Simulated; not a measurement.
# Cs2Tl2Se8, PBE: a self-consistent calculation at fixed positions

Program: an electronic-structure code (development build), plane waves with its own PAW datasets. The cell is a slab in vacuum. It was generated, and needn't be a real material.

## Input

Lengths are in Å, energies in eV and positions fractional. Keys for the starting density, mixing and convergence are left out.

```yaml
crystal:
  lattice:
    - [11.703096, 0.0, 0.0]
    - [-1.271188, 9.922813, 0.0]
    - [0.0, 0.0, 16.165042]
  atoms:
    - { symbol: Cs, position: [0.430248, 0.188697, 0.126045] }
    - { symbol: Cs, position: [0.170797, 0.701828, 0.095948] }
    - { symbol: Tl, position: [0.717304, 0.925732, 0.166576] }
    - { symbol: Tl, position: [0.904727, 0.971219, 0.056912] }
    - { symbol: Se, position: [0.861502, 0.729057, 0.128933] }
    - { symbol: Se, position: [0.748907, 0.13093, 0.080109] }
    - { symbol: Se, position: [0.106198, 0.066245, 0.086296] }
    - { symbol: Se, position: [0.504215, 0.76102, 0.13059] }
    - { symbol: Se, position: [0.875106, 0.270378, 0.171337] }
    - { symbol: Se, position: [0.732594, 0.606174, 0.05258] }
    - { symbol: Se, position: [0.052533, 0.28584, 0.109456] }
    - { symbol: Se, position: [0.561691, 0.601444, 0.118263] }
kpoints:
  mp_grid: { grid: [2, 2, 1], shift: [0.5, 0.0, 0.0] }
magnetization:
  spin_polarized: false
scf:
  occupations: { method: fermi_dirac }
  lower_state_search: "off"
hamiltonian:
  pseudopotentials: { kind: paw }
  xc: pbe
basis:
  ecutwfc: 420
```

## Result

- Free energy: -77978.2709 eV per cell, -6498.1892 eV per atom (its zero depends on the PAW datasets)
- Energy extrapolated to zero smearing: -77978.2021 eV per cell
- Valence electrons: 172
- k-points at the start of the run: 2
- Spin: not polarised

Electrons near each atom are the smooth valence density's integral over a sphere (radii in Å: Cs 1.40, Tl 1.40, Se 1.40). The spheres may overlap, only waves up to 11 Å⁻¹ are summed, and the values aren't ionic charges.

| Atom | Electrons |
|---|---|
| Cs 1 | 6.66 |
| Cs 2 | 6.67 |
| Tl 3 | 11.46 |
| Tl 4 | 11.51 |
| Se 5 | 15.21 |
| Se 6 | 15.17 |
| Se 7 | 15.08 |
| Se 8 | 16.01 |
| Se 9 | 15.00 |
| Se 10 | 15.23 |
| Se 11 | 15.03 |
| Se 12 | 16.15 |

Long-wave Fourier components of the smooth valence density, as its integral over the cell times exp(-iG·r), in electrons:

| h k l | d, Å | Re | Im |
|---|---|---|---|
| 0 0 1 | 16.165 | 126 | -105 |
| 1 0 0 | 11.608 | 20.6 | 54.3 |
| 0 1 0 | 9.923 | 17.2 | 9.52 |
| 1 0 1 | 9.429 | 50.1 | 28.8 |
| 1 0 -1 | 9.429 | -15.8 | 47.3 |
| 0 1 1 | 8.457 | 17.5 | -1.12 |
| 0 1 -1 | 8.457 | 8.30 | 17.8 |
| 0 0 2 | 8.082 | 26.7 | -140 |
| 1 -1 0 | 8.066 | 34.8 | 34.9 |
| 1 -1 1 | 7.217 | 58.7 | 5.05 |
| 1 -1 -1 | 7.217 | 3.41 | 35.5 |
| 1 1 0 | 7.110 | 5.65 | -32.8 |
| 1 0 2 | 6.633 | 49.0 | -8.05 |
| 1 0 -2 | 6.633 | -29.4 | 19.0 |

This state isn't known to be the ground state.
